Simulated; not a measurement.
# S4As4Ni4, r2SCAN: a self-consistent calculation at fixed positions

Program: an electronic-structure code (development build), plane waves with its own PAW datasets. The cell is strained, with displaced atoms. It was generated, and needn't be a real material.

## Input

Lengths are in Å, energies in eV and positions fractional. Keys for the starting density, mixing and convergence are left out.

```yaml
crystal:
  lattice:
    - [5.647507, -0.003174, -0.06793]
    - [-0.003174, 5.628035, 0.048235]
    - [-0.06793, 0.048235, 5.637757]
  atoms:
    - { symbol: S, position: [0.659922, 0.656769, 0.652106] }
    - { symbol: S, position: [0.822525, 0.33226, 0.109226] }
    - { symbol: S, position: [0.147084, 0.816486, 0.293294] }
    - { symbol: S, position: [0.390773, 0.099753, 0.912379] }
    - { symbol: As, position: [0.416038, 0.364622, 0.426909] }
    - { symbol: As, position: [0.094185, 0.542188, 0.888041] }
    - { symbol: As, position: [0.88186, 0.136219, 0.579659] }
    - { symbol: As, position: [0.576776, 0.929546, 0.105682] }
    - { symbol: Ni, position: [0.003243, 0.003787, 0.006195] }
    - { symbol: Ni, position: [0.538169, 0.976842, 0.531266] }
    - { symbol: Ni, position: [0.499287, 0.549173, 0.004156] }
    - { symbol: Ni, position: [0.95393, 0.499044, 0.533863] }
kpoints:
  mp_grid: { grid: [3, 3, 3], shift: [0.5, 0.5, 0.0] }
magnetization:
  spin_polarized: false
scf:
  occupations: { method: fermi_dirac }
  lower_state_search: "off"
hamiltonian:
  pseudopotentials: { kind: paw }
  xc: r2scan
basis:
  ecutwfc: 500
```

## Result

- Free energy: -46459.2554 eV per cell, -3871.6046 eV per atom (its zero depends on the PAW datasets)
- Energy extrapolated to zero smearing: -46459.1679 eV per cell
- Valence electrons: 156
- k-points at the start of the run: 14
- Spin: not polarised

Electrons near each atom are the smooth valence density's integral over a sphere (radii in Å: S 1.32, As 1.40, Ni 1.38). The spheres may overlap, only waves up to 11 Å⁻¹ are summed, and the values aren't ionic charges.

| Atom | Electrons |
|---|---|
| S 1 | 5.84 |
| S 2 | 5.55 |
| S 3 | 5.45 |
| S 4 | 6.29 |
| As 5 | 13.95 |
| As 6 | 14.27 |
| As 7 | 14.38 |
| As 8 | 15.09 |
| Ni 9 | 18.11 |
| Ni 10 | 18.35 |
| Ni 11 | 18.00 |
| Ni 12 | 18.49 |

Long-wave Fourier components of the smooth valence density, as the integral over the cell of the density times exp(-iG·r), in electrons:

| h k l | d, Å | Re | Im |
|---|---|---|---|
| 1 0 0 | 5.646 | -3.84 | 10.7 |
| 0 0 1 | 5.636 | 1.41 | 5.25 |
| 0 1 0 | 5.627 | 0.60 | -2.35 |
| 1 0 -1 | 4.038 | 2.84 | -26.0 |
| 0 1 1 | 4.017 | 3.69 | 9.46 |
| 1 -1 0 | 3.987 | -9.06 | 20.2 |
| 1 1 0 | 3.984 | -4.90 | 5.36 |
| 0 1 -1 | 3.949 | 1.55 | 24.6 |
| 1 0 1 | 3.942 | -2.30 | 3.99 |
| 1 -1 -1 | 3.301 | 32.9 | 12.4 |
| 1 1 -1 | 3.261 | 26.7 | 2.02 |
| 1 1 1 | 3.246 | 30.8 | -11.3 |
| 1 -1 1 | 3.211 | 23.6 | -4.15 |
| 2 0 0 | 2.823 | 61.4 | 1.60 |

This state isn't known to be the ground state. Spin polarisation was switched off, and a magnetic state may lie much lower.
